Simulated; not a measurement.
# Zr4Sb4S4, r2SCAN: a self-consistent calculation at fixed positions

Program: an electronic-structure code (development build), plane waves with its own PAW datasets. The cell is a known structure type with other elements put in, at an estimated volume. It was generated, and needn't be a real material.

## Input

Lengths are in Å, energies in eV and positions fractional. Keys for the starting density, mixing and convergence are left out.

```yaml
crystal:
  lattice:
    - [4.304489, 0.0, 0.0]
    - [-2.15224, 3.727799, 0.0]
    - [0.0, 0.0, 15.518821]
  atoms:
    - { symbol: Zr, position: [0.0, 0.0, 0.0] }
    - { symbol: Zr, position: [0.0, 0.0, 0.5] }
    - { symbol: Sb, position: [0.33333, 0.66667, 0.11244] }
    - { symbol: Sb, position: [0.66667, 0.33333, 0.61244] }
    - { symbol: Sb, position: [0.33333, 0.66667, 0.38756] }
    - { symbol: Sb, position: [0.66667, 0.33333, 0.88756] }
    - { symbol: S, position: [0.66667, 0.33333, 0.15846] }
    - { symbol: S, position: [0.33333, 0.66667, 0.65846] }
    - { symbol: S, position: [0.66667, 0.33333, 0.34154] }
    - { symbol: S, position: [0.33333, 0.66667, 0.84154] }
    - { symbol: Zr, position: [0.0, 0.0, 0.25] }
    - { symbol: Zr, position: [0.0, 0.0, 0.75] }
kpoints:
  mp_grid: { grid: [5, 5, 2], shift: [0.0, 0.0, 0.5] }
magnetization:
  spin_polarized: false
scf:
  occupations: { method: fermi_dirac }
  lower_state_search: "off"
hamiltonian:
  pseudopotentials: { kind: paw }
  xc: r2scan
basis:
  ecutwfc: 500
```

## Result

- Free energy: -46398.3925 eV per cell, -3866.5327 eV per atom (its zero depends on the PAW datasets)
- Energy extrapolated to zero smearing: -46398.2399 eV per cell
- Valence electrons: 132
- k-points at the start of the run: 5
- Spin: not polarised

Electrons near each atom are the smooth valence density's integral over a sphere (radii in Å: Zr 1.40, Sb 1.40, S 1.32). The spheres may overlap, only waves up to 11 Å⁻¹ are summed, and the values aren't ionic charges.

| Atom | Electrons |
|---|---|
| Zr 1 | 9.90 |
| Zr 2 | 9.90 |
| Sb 3 | 13.31 |
| Sb 4 | 13.31 |
| Sb 5 | 13.31 |
| Sb 6 | 13.31 |
| S 7 | 5.50 |
| S 8 | 5.50 |
| S 9 | 5.50 |
| S 10 | 5.50 |
| Zr 11 | 9.87 |
| Zr 12 | 9.87 |

Long-wave Fourier components of the smooth valence density, as its integral over the cell times exp(-iG·r), in electrons:

| h k l | d, Å | Re | Im |
|---|---|---|---|
| 0 0 2 | 7.759 | -0.08 | 0.00 |
| 0 0 4 | 3.880 | -20.2 | 0.00 |
| 0 1 0 | 3.728 | 1.34 | 0.00 |
| 1 0 0 | 3.728 | 1.34 | 0.00 |
| 1 -1 0 | 3.728 | 1.34 | 0.00 |
| 0 1 1 | 3.625 | 13.0 | 0.00 |
| 0 1 -1 | 3.625 | -13.0 | 0.00 |
| 1 0 1 | 3.625 | -13.0 | 0.00 |
| 1 0 -1 | 3.625 | 13.0 | 0.00 |
| 1 -1 1 | 3.625 | 13.0 | 0.00 |
| 1 -1 -1 | 3.625 | -13.0 | 0.00 |
| 0 1 2 | 3.360 | -0.50 | 0.00 |
| 0 1 -2 | 3.360 | -0.50 | 0.00 |
| 1 -1 2 | 3.360 | -0.50 | 0.00 |

This state isn't known to be the ground state.
